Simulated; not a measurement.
# Co2Sb2Se2, PBE with spin-orbit coupling: a self-consistent calculation at fixed positions

Program: an electronic-structure code (development build), plane waves with its own PAW datasets. The cell is a known structure type with other elements put in, then strained and with its atoms displaced. It was generated, and needn't be a real material.

## Input

Lengths are in Å, energies in eV and positions fractional. Keys for the starting density, mixing and convergence are left out.

```yaml
crystal:
  lattice:
    - [5.17836, 0.034839, 0.080982]
    - [0.041873, 6.076829, -0.163599]
    - [0.046031, -0.099702, 3.787353]
  atoms:
    - { symbol: Co, position: [0.236308, 0.969511, 0.202791], spin: 3, spin_axis: [0.01215, -0.02631, 0.99958] }
    - { symbol: Co, position: [0.774471, 0.517231, 0.700253], spin: 3, spin_axis: [0.01215, -0.02631, 0.99958] }
    - { symbol: Sb, position: [0.054786, 0.389056, 0.212732] }
    - { symbol: Sb, position: [0.919401, 0.840926, 0.776332] }
    - { symbol: Se, position: [0.477114, 0.612835, 0.212048] }
    - { symbol: Se, position: [0.554099, 0.062869, 0.738986] }
kpoints:
  mp_grid: { grid: [4, 3, 5], shift: [0.5, 0.0, 0.0] }
magnetization:
  noncollinear: true
  spin_orbit: true
scf:
  occupations: { method: gaussian, width: 0.0116 }
hamiltonian:
  pseudopotentials: { kind: paw_fr }
  xc: pbe
basis:
  ecutwfc: 420
```

## Result

- Free energy: -34164.2391 eV per cell, -5694.0399 eV per atom (its zero depends on the PAW datasets)
- Energy extrapolated to zero smearing: -34164.2390 eV per cell
- Valence electrons: 96
- k-points at the start of the run: 60
- Spin: spinor wavefunctions
- Total spin moment of the cell: about (0.0, 0.1, 0.1) μB

Electrons near each atom are the smooth valence density's integral over a sphere (radii in Å: Co 1.39, Sb 1.40, Se 1.40). The spheres may overlap, only waves up to 11 Å⁻¹ are summed, and the values aren't ionic charges. The spin moments are the program's own, under a smooth weight round each atom that overlaps its neighbours', so an atom can show some of a neighbour's spin and they needn't add up to the total.

| Atom | Electrons | Spin moment (x, y, z), μB |
|---|---|---|
| Co 1 | 16.67 | 0.01, 0.08, 0.08 |
| Co 2 | 17.21 | 0.00, 0.01, 0.00 |
| Sb 3 | 13.18 | 0.00, 0.00, 0.00 |
| Sb 4 | 13.60 | 0.00, 0.00, 0.00 |
| Se 5 | 15.12 | 0.00, 0.00, 0.00 |
| Se 6 | 15.14 | 0.00, 0.01, 0.01 |

Long-wave Fourier components of the smooth valence density, as its integral over the cell times exp(-iG·r), in electrons:

| h k l | d, Å | Re | Im |
|---|---|---|---|
| 0 1 0 | 6.070 | -0.73 | 11.0 |
| 1 0 0 | 5.177 | -0.87 | 4.30 |
| 1 1 0 | 3.968 | -7.92 | -18.6 |
| 1 -1 0 | 3.910 | -2.40 | -15.3 |
| 0 0 1 | 3.782 | 5.98 | 0.48 |
| 0 1 -1 | 3.290 | 5.39 | -4.05 |
| 0 1 1 | 3.135 | 3.12 | 8.04 |
| 1 0 1 | 3.096 | -35.7 | -7.70 |
| 0 2 0 | 3.035 | 31.4 | 0.23 |
| 1 0 -1 | 3.013 | 37.3 | -8.79 |
| 1 -1 1 | 2.798 | 21.4 | -1.90 |
| 1 1 -1 | 2.756 | 25.9 | 13.3 |
| 1 1 1 | 2.720 | -19.9 | -15.0 |
| 1 -1 -1 | 2.646 | -15.9 | 7.79 |

This state isn't known to be the ground state.
